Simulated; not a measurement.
# ONH, a composed functional: a self-consistent calculation at fixed positions

Program: an electronic-structure code (development build), plane waves with its own PAW datasets. The system is an isolated atom, molecule or cluster in a periodic box.

## Input

Lengths are in Å, energies in eV and positions fractional. Keys for the starting density, mixing and convergence are left out.

```yaml
crystal:
  lattice:
    - [9.650632, 0.0, 0.0]
    - [0.0, 8.962192, 0.0]
    - [0.0, 0.0, 8.876]
  atoms:
    - { symbol: O, position: [0.581533494, 0.450611459, 0.545012811] }
    - { symbol: "N", position: [0.492575131, 0.549388541, 0.521913804] }
    - { symbol: H, position: [0.418466506, 0.518632489, 0.454987189] }
kpoints:
  mp_grid: { grid: [1, 1, 1], shift: [0.0, 0.0, 0.0] }
magnetization:
  spin_polarized: true
scf:
  occupations: { method: gaussian, width: 0.0183 }
hamiltonian:
  pseudopotentials: { kind: paw }
  xc: { exchange: r2scan, correlation: pbesol }
total_charge: 1
basis:
  ecutwfc: 500
```

## Result

- Free energy: -959.4299 eV per cell, -319.8100 eV per atom (its zero depends on the PAW datasets)
- Energy extrapolated to zero smearing: -959.4299 eV per cell
- Valence electrons: 11
- k-points at the start of the run: 1
- Spin: collinear
- Total spin moment of the cell: about 1.0 μB

Electrons near each atom are the smooth valence density's integral over a sphere (radii in Å: O 0.95, N 1.02, H 0.66). The spheres may overlap, only waves up to 11 Å⁻¹ are summed, and the values aren't ionic charges. The spin moments are the program's own, from other spheres that don't overlap.

| Atom | Electrons | Spin moment, μB |
|---|---|---|
| O 1 | 5.61 | 0.40 |
| N 2 | 5.30 | 0.08 |
| H 3 | 0.98 | 0.05 |

Long-wave Fourier components of the smooth valence density, as its integral over the cell times exp(-iG·r), in electrons:

| h k l | d, Å | Re | Im |
|---|---|---|---|
| 1 0 0 | 9.651 | -9.84 | 2.21 |
| 0 1 0 | 8.962 | -10.1 | -0.23 |
| 0 0 1 | 8.876 | -10.3 | 1.99 |
| 1 1 0 | 6.567 | 9.89 | -1.98 |
| 1 -1 0 | 6.567 | 8.11 | -2.05 |
| 1 0 1 | 6.533 | 8.42 | -3.77 |
| 1 0 -1 | 6.533 | 9.98 | -0.28 |
| 0 1 1 | 6.306 | 9.68 | -1.62 |
| 0 1 -1 | 6.306 | 9.14 | 1.99 |
| 1 1 1 | 5.279 | -8.73 | 3.64 |
| 1 1 -1 | 5.279 | -9.77 | 0.05 |
| 1 -1 1 | 5.279 | -6.66 | 3.23 |
| 1 -1 -1 | 5.279 | -8.52 | 0.48 |
| 2 0 0 | 4.825 | 6.91 | -3.43 |

This state isn't known to be the ground state.
